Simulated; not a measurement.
# Be2Li2P2, r2SCAN: a self-consistent calculation at fixed positions

Program: an electronic-structure code (development build), plane waves with its own PAW datasets. The cell matches entry 9008325 of the Crystallography Open Database, at 0.988 times its volume per atom.

## Input

Lengths are in Å, energies in eV and positions fractional. Keys for the starting density, mixing and convergence are left out.

```yaml
crystal:
  lattice:
    - [3.602142, 0.0, 0.0]
    - [0.0, 3.602142, 0.0]
    - [0.0, 0.0, 6.007222]
  atoms:
    - { symbol: Be, position: [0.0, 0.0, 0.0] }
    - { symbol: Be, position: [0.5, 0.5, 0.0] }
    - { symbol: Li, position: [0.5, 0.0, 0.659] }
    - { symbol: Li, position: [0.0, 0.5, 0.341] }
    - { symbol: P, position: [0.5, 0.0, 0.219] }
    - { symbol: P, position: [0.0, 0.5, 0.781] }
kpoints:
  mp_grid: { grid: [5, 5, 3], shift: [0.0, 0.0, 0.5] }
magnetization:
  spin_polarized: false
scf:
  occupations: { method: fermi_dirac }
  lower_state_search: "off"
hamiltonian:
  pseudopotentials: { kind: paw }
  xc: r2scan
basis:
  ecutwfc: 500
```

## Result

- Free energy: -2119.2147 eV per cell, -353.2025 eV per atom (its zero depends on the PAW datasets)
- Energy extrapolated to zero smearing: -2119.2147 eV per cell
- Valence electrons: 20
- k-points at the start of the run: 12
- Spin: not polarised

Electrons near each atom are the smooth valence density's integral over a sphere (radii in Å: Be 1.31, Li 1.40, P 1.39). The spheres may overlap, only waves up to 11 Å⁻¹ are summed, and the values aren't ionic charges.

| Atom | Electrons |
|---|---|
| Be 1 | 2.23 |
| Be 2 | 2.23 |
| Li 3 | 2.77 |
| Li 4 | 2.77 |
| P 5 | 4.81 |
| P 6 | 4.81 |

Long-wave Fourier components of the smooth valence density, as its integral over the cell times exp(-iG·r), in electrons:

| h k l | d, Å | Re | Im |
|---|---|---|---|
| 0 0 1 | 6.007 | 1.72 | 0.00 |
| 0 1 1 | 3.089 | 0.00 | -0.76 |
| 0 1 -1 | 3.089 | 0.00 | 0.76 |
| 1 0 1 | 3.089 | 0.00 | 0.76 |
| 1 0 -1 | 3.089 | 0.00 | -0.76 |
| 0 0 2 | 3.004 | -3.85 | 0.00 |
| 1 1 0 | 2.547 | -5.07 | 0.00 |
| 1 -1 0 | 2.547 | -5.07 | 0.00 |
| 1 1 1 | 2.345 | 1.86 | 0.00 |
| 1 1 -1 | 2.345 | 1.86 | 0.00 |
| 1 -1 1 | 2.345 | 1.86 | 0.00 |
| 1 -1 -1 | 2.345 | 1.86 | 0.00 |
| 0 1 2 | 2.307 | 0.00 | -3.57 |
| 0 1 -2 | 2.307 | 0.00 | 3.57 |

This state isn't known to be the ground state.
